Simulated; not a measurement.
# Co2Nd2Sb2, HSE06: a self-consistent calculation at fixed positions

Program: an electronic-structure code (development build), plane waves with its own PAW datasets. The cell is a known structure type with other elements put in, at an estimated volume. It was generated, and needn't be a real material.

## Input

Lengths are in Å, energies in eV and positions fractional. Keys for the starting density, mixing and convergence are left out.

```yaml
crystal:
  lattice:
    - [4.715235, 0.0, 0.0]
    - [0.0, 4.715235, 0.0]
    - [0.0, 0.0, 7.742186]
  atoms:
    - { symbol: Co, position: [0.0, 0.0, 0.0] }
    - { symbol: Co, position: [0.5, 0.5, 0.0] }
    - { symbol: Nd, position: [0.5, 0.0, 0.63839] }
    - { symbol: Nd, position: [0.0, 0.5, 0.36161] }
    - { symbol: Sb, position: [0.5, 0.0, 0.22429] }
    - { symbol: Sb, position: [0.0, 0.5, 0.77571] }
kpoints:
  mp_grid: { grid: [2, 2, 2], shift: [0, 0, 0] }
magnetization:
  spin_polarized: false
scf:
  occupations: { method: fermi_dirac, width: 0.1257 }
hamiltonian:
  pseudopotentials: { kind: paw }
  xc: hse06
basis:
  ecutwfc: 420
```

## Result

The hybrid ran on the mesh above. Its free energy and density were then corrected to a 4×4×3 mesh, by adding the change that a PBE run showed between the two meshes.

- Free energy: -37885.2571 eV per cell, -6314.2095 eV per atom (its zero depends on the PAW datasets)
- Valence electrons: 92
- Spin: not polarised

Electrons near each atom are the smooth valence density's integral over a sphere (radii in Å: Co 1.39, Nd 1.40, Sb 1.40). The spheres may overlap, only waves up to 11 Å⁻¹ are summed, and the values aren't ionic charges.

| Atom | Electrons |
|---|---|
| Co 1 | 16.04 |
| Co 2 | 16.04 |
| Nd 3 | 11.46 |
| Nd 4 | 11.46 |
| Sb 5 | 13.06 |
| Sb 6 | 13.06 |

Long-wave Fourier components of the smooth valence density, as its integral over the cell times exp(-iG·r), in electrons:

| h k l | d, Å | Re | Im |
|---|---|---|---|
| 0 0 1 | 7.742 | 21.0 | 0.00 |
| 0 1 1 | 4.027 | -0.02 | -8.19 |
| 0 1 -1 | 4.027 | 0.05 | 8.17 |
| 1 0 1 | 4.027 | -0.02 | 8.19 |
| 1 0 -1 | 4.027 | 0.05 | -8.17 |
| 0 0 2 | 3.871 | 4.94 | 0.00 |
| 1 1 0 | 3.334 | -7.44 | 0.00 |
| 1 -1 0 | 3.334 | -7.57 | -0.01 |
| 1 1 1 | 3.062 | 31.3 | 0.00 |
| 1 1 -1 | 3.062 | 31.4 | 0.00 |
| 1 -1 1 | 3.062 | 31.3 | -0.01 |
| 1 -1 -1 | 3.062 | 31.3 | -0.01 |
| 0 1 2 | 2.992 | -0.11 | -18.4 |
| 0 1 -2 | 2.992 | 0.11 | 18.4 |

This state isn't known to be the ground state.
